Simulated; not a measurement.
# OCNH5, PBE: a self-consistent calculation at fixed positions

Program: an electronic-structure code (development build), plane waves with its own PAW datasets. The system is an isolated atom, molecule or cluster in a periodic box.

## Input

Lengths are in Å, energies in eV and positions fractional. Keys for the starting density, mixing and convergence are left out.

```yaml
crystal:
  lattice:
    - [14.64187, 0.0, 0.0]
    - [0.0, 13.509174, 0.0]
    - [0.0, 0.0, 15.23709]
  atoms:
    - { symbol: O, position: [0.411760621, 0.436935773, 0.454671475] }
    - { symbol: C, position: [0.481038962, 0.501217139, 0.485367061] }
    - { symbol: "N", position: [0.53129857, 0.449270248, 0.551977414] }
    - { symbol: H, position: [0.403134408, 0.460019931, 0.387386413] }
    - { symbol: H, position: [0.522142769, 0.519034554, 0.431200212] }
    - { symbol: H, position: [0.44791331, 0.563064227, 0.510906816] }
    - { symbol: H, position: [0.508101903, 0.483937699, 0.612613587] }
    - { symbol: H, position: [0.596865592, 0.468662966, 0.546736237] }
kpoints:
  mp_grid: { grid: [1, 1, 1], shift: [0.0, 0.0, 0.0] }
magnetization:
  spin_polarized: false
scf:
  occupations: { method: fixed }
  lower_state_search: "off"
hamiltonian:
  pseudopotentials: { kind: paw }
  xc: pbe
basis:
  ecutwfc: 420
```

## Result

- Free energy: -1281.3640 eV per cell, -160.1705 eV per atom (its zero depends on the PAW datasets)
- Valence electrons: 20
- k-points at the start of the run: 1
- Spin: not polarised

Electrons near each atom are the smooth valence density's integral over a sphere (radii in Å: O 0.95, C 1.06, N 1.02, H 0.66). The spheres may overlap, only waves up to 11 Å⁻¹ are summed, and the values aren't ionic charges.

| Atom | Electrons |
|---|---|
| O 1 | 5.87 |
| C 2 | 5.05 |
| N 3 | 5.44 |
| H 4 | 0.82 |
| H 5 | 0.95 |
| H 6 | 0.97 |
| H 7 | 0.85 |
| H 8 | 1.00 |

Long-wave Fourier components of the smooth valence density, as its integral over the cell times exp(-iG·r), in electrons:

| h k l | d, Å | Re | Im |
|---|---|---|---|
| 0 0 1 | 15.237 | -18.6 | -0.46 |
| 1 0 0 | 14.642 | -18.2 | -2.83 |
| 0 1 0 | 13.509 | -18.6 | -4.03 |
| 1 0 1 | 10.557 | 15.3 | 2.84 |
| 1 0 -1 | 10.557 | 18.6 | 2.48 |
| 0 1 1 | 10.108 | 17.2 | 4.12 |
| 0 1 -1 | 10.108 | 17.5 | 3.32 |
| 1 1 0 | 9.929 | 16.1 | 6.08 |
| 1 -1 0 | 9.929 | 17.8 | -0.98 |
| 1 1 1 | 8.319 | -13.5 | -5.24 |
| 1 1 -1 | 8.319 | -16.6 | -6.05 |
| 1 -1 1 | 8.319 | -15.1 | 0.15 |
| 1 -1 -1 | 8.319 | -18.1 | 1.57 |
| 0 0 2 | 7.619 | 14.9 | 0.92 |

This state isn't known to be the ground state.
